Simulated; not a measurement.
# Gd2TeN2, PBE: a self-consistent calculation at fixed positions

Program: an electronic-structure code (development build), plane waves with its own PAW datasets. The cell is a known structure type with other elements put in, then strained and with its atoms displaced. It was generated, and needn't be a real material.

## Input

Lengths are in Å, energies in eV and positions fractional. Keys for the starting density, mixing and convergence are left out.

```yaml
crystal:
  lattice:
    - [-0.000636, 4.080639, -0.011809]
    - [4.093019, -0.000636, 0.005284]
    - [2.037793, 2.058771, -6.493842]
  atoms:
    - { symbol: Gd, position: [0.384343, 0.397492, 0.287438] }
    - { symbol: Gd, position: [0.650256, 0.626268, 0.709845] }
    - { symbol: Te, position: [0.032356, 0.00364, 0.031064] }
    - { symbol: "N", position: [0.272684, 0.699683, 0.495536] }
    - { symbol: "N", position: [0.665808, 0.270382, 0.506262] }
kpoints:
  mp_grid: { grid: [5, 5, 3], shift: [0.5, 0.0, 0.5] }
magnetization:
  spin_polarized: false
scf:
  occupations: { method: fermi_dirac }
  lower_state_search: "off"
hamiltonian:
  pseudopotentials: { kind: paw }
  xc: pbe
basis:
  ecutwfc: 420
```

## Result

- Free energy: -26402.1790 eV per cell, -5280.4358 eV per atom (its zero depends on the PAW datasets)
- Energy extrapolated to zero smearing: -26401.4679 eV per cell
- Valence electrons: 62
- k-points at the start of the run: 38
- Spin: not polarised

Electrons near each atom are the smooth valence density's integral over a sphere (radii in Å: Gd 1.40, Te 1.40, N 1.02). The spheres may overlap, only waves up to 11 Å⁻¹ are summed, and the values aren't ionic charges.

| Atom | Electrons |
|---|---|
| Gd 1 | 16.03 |
| Gd 2 | 15.80 |
| Te 3 | 14.13 |
| N 4 | 4.62 |
| N 5 | 4.63 |

Long-wave Fourier components of the smooth valence density, as its integral over the cell times exp(-iG·r), in electrons:

| h k l | d, Å | Re | Im |
|---|---|---|---|
| 0 0 1 | 6.490 | -3.17 | -2.77 |
| 0 1 0 | 3.906 | -9.32 | 0.97 |
| 0 1 1 | 3.901 | 1.76 | -1.51 |
| 1 0 1 | 3.899 | -1.05 | -2.58 |
| 1 0 0 | 3.886 | -8.27 | -1.03 |
| 0 0 2 | 3.245 | -3.28 | -4.26 |
| 0 1 -1 | 2.977 | 27.6 | 0.27 |
| 1 0 2 | 2.977 | 25.5 | -7.36 |
| 0 1 2 | 2.970 | 26.8 | -5.06 |
| 1 0 -1 | 2.960 | 29.9 | -1.79 |
| 1 -1 0 | 2.890 | 23.4 | -2.88 |
| 1 1 1 | 2.889 | 21.3 | -8.97 |
| 1 -1 1 | 2.646 | 10.6 | -2.46 |
| 1 1 2 | 2.642 | 3.58 | -1.60 |

This state isn't known to be the ground state.
